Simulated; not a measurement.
# ErS2Tl, PBE: a self-consistent calculation at fixed positions

Program: an electronic-structure code (development build), plane waves with its own PAW datasets. The cell matches entry 1527313 of the Crystallography Open Database, at 1.040 times its volume per atom.

## Input

Lengths are in Å, energies in eV and positions fractional. Keys for the starting density, mixing and convergence are left out.

```yaml
crystal:
  lattice:
    - [2.00661, 3.475543, 0.0]
    - [-2.00661, 3.475543, 0.0]
    - [0.0, -2.317029, 7.578612]
  atoms:
    - { symbol: Er, position: [0.0, 0.0, 0.0] }
    - { symbol: S, position: [0.27, 0.27, 0.81] }
    - { symbol: S, position: [0.73, 0.73, 0.19] }
    - { symbol: Tl, position: [0.5, 0.5, 0.5] }
kpoints:
  mp_grid: { grid: [5, 5, 3], shift: [0.5, 0.5, 0.0] }
magnetization:
  spin_polarized: false
scf:
  occupations: { method: fermi_dirac }
  lower_state_search: "off"
hamiltonian:
  pseudopotentials: { kind: paw }
  xc: pbe
basis:
  ecutwfc: 420
```

## Result

- Free energy: -25339.5724 eV per cell, -6334.8931 eV per atom (its zero depends on the PAW datasets)
- Energy extrapolated to zero smearing: -25339.2931 eV per cell
- Valence electrons: 47
- k-points at the start of the run: 24
- Spin: not polarised

Electrons near each atom are the smooth valence density's integral over a sphere (radii in Å: Er 1.40, S 1.32, Tl 1.40). The spheres may overlap, only waves up to 11 Å⁻¹ are summed, and the values aren't ionic charges.

| Atom | Electrons |
|---|---|
| Er 1 | 19.98 |
| S 2 | 5.32 |
| S 3 | 5.32 |
| Tl 4 | 11.13 |

Long-wave Fourier components of the smooth valence density, as its integral over the cell times exp(-iG·r), in electrons:

| h k l | d, Å | Re | Im |
|---|---|---|---|
| 0 0 1 | 7.579 | 12.7 | 0.00 |
| 0 0 2 | 3.789 | 19.6 | 0.00 |
| 1 0 0 | 3.436 | 6.97 | 0.00 |
| 0 1 0 | 3.436 | 6.97 | 0.00 |
| 1 1 -1 | 3.436 | 6.97 | 0.00 |
| 1 0 -1 | 3.324 | 17.0 | 0.00 |
| 0 1 -1 | 3.324 | 17.0 | 0.00 |
| 1 1 0 | 3.324 | 17.0 | 0.00 |
| 1 0 1 | 2.965 | 25.8 | 0.00 |
| 0 1 1 | 2.965 | 25.8 | 0.00 |
| 1 1 -2 | 2.965 | 25.8 | 0.00 |
| 1 0 -2 | 2.761 | 4.73 | 0.00 |
| 0 1 -2 | 2.761 | 4.73 | 0.00 |
| 1 1 1 | 2.761 | 4.73 | 0.00 |

This state isn't known to be the ground state.
